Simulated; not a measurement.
# Tb2Ge2S8K2, a composed functional: a self-consistent calculation at fixed positions

Program: an electronic-structure code (development build), plane waves with its own PAW datasets. The cell is strained, with displaced atoms. It was generated, and needn't be a real material.

## Input

Lengths are in Å, energies in eV and positions fractional. Keys for the starting density, mixing and convergence are left out.

```yaml
crystal:
  lattice:
    - [6.264322, 0.076951, -0.12299]
    - [0.07902, 6.349682, 0.14114]
    - [-2.734317, 0.142523, 8.011961]
  atoms:
    - { symbol: Tb, position: [0.221241, 0.125277, 0.556093] }
    - { symbol: Tb, position: [0.746495, 0.641001, 0.451803] }
    - { symbol: Ge, position: [0.232978, 0.593389, 0.317091] }
    - { symbol: Ge, position: [0.758125, 0.139362, 0.707089] }
    - { symbol: S, position: [0.003869, 0.889146, 0.287947] }
    - { symbol: S, position: [0.982425, 0.388571, 0.708061] }
    - { symbol: S, position: [0.997659, 0.831895, 0.682301] }
    - { symbol: S, position: [0.95485, 0.363428, 0.264954] }
    - { symbol: S, position: [0.54539, 0.108504, 0.846137] }
    - { symbol: S, position: [0.410952, 0.599628, 0.17573] }
    - { symbol: S, position: [0.599211, 0.059783, 0.427325] }
    - { symbol: S, position: [0.434802, 0.538434, 0.583504] }
    - { symbol: K, position: [0.275832, 0.105688, 0.070308] }
    - { symbol: K, position: [0.713927, 0.616767, 0.918575] }
kpoints:
  mp_grid: { grid: [3, 3, 3], shift: [0.0, 0.5, 0.0] }
magnetization:
  spin_polarized: false
scf:
  occupations: { method: fermi_dirac, width: 0.0113 }
  lower_state_search: "off"
hamiltonian:
  pseudopotentials: { kind: paw }
  xc: { exchange: rpbe, correlation: lyp }
basis:
  ecutwfc: 420
```

## Result

- Free energy: -38835.7649 eV per cell, -2773.9832 eV per atom (its zero depends on the PAW datasets)
- Energy extrapolated to zero smearing: -38835.7649 eV per cell
- Valence electrons: 132
- k-points at the start of the run: 14
- Spin: not polarised

Electrons near each atom are the smooth valence density's integral over a sphere (radii in Å: Tb 1.40, Ge 1.40, S 1.32, K 1.40). The spheres may overlap, only waves up to 11 Å⁻¹ are summed, and the values aren't ionic charges.

| Atom | Electrons |
|---|---|
| Tb 1 | 16.87 |
| Tb 2 | 17.07 |
| Ge 3 | 13.91 |
| Ge 4 | 13.46 |
| S 5 | 5.41 |
| S 6 | 5.54 |
| S 7 | 5.47 |
| S 8 | 5.42 |
| S 9 | 5.58 |
| S 10 | 5.82 |
| S 11 | 5.40 |
| S 12 | 5.54 |
| K 13 | 7.85 |
| K 14 | 7.87 |

Long-wave Fourier components of the smooth valence density, as its integral over the cell times exp(-iG·r), in electrons:

| h k l | d, Å | Re | Im |
|---|---|---|---|
| 0 0 1 | 7.951 | -36.8 | 1.33 |
| 0 1 0 | 6.343 | -2.04 | -1.43 |
| 1 0 0 | 5.886 | 3.75 | 1.79 |
| 1 0 -1 | 5.768 | 12.3 | 0.12 |
| 0 1 1 | 5.071 | 21.4 | 16.1 |
| 0 1 -1 | 4.854 | -18.5 | -20.6 |
| 1 1 0 | 4.399 | -8.72 | -7.87 |
| 1 1 -1 | 4.278 | 3.65 | 2.52 |
| 1 -1 -1 | 4.257 | -15.1 | 2.76 |
| 1 -1 0 | 4.235 | 11.5 | -6.13 |
| 1 0 1 | 4.106 | -24.3 | -1.06 |
| 1 0 -2 | 3.988 | 4.21 | 2.56 |
| 0 0 2 | 3.975 | -0.03 | -0.14 |
| 1 1 1 | 3.528 | 6.06 | 2.82 |

A later search on this cell and these settings reached a state 13 meV per atom lower, so the state above isn't the ground state.
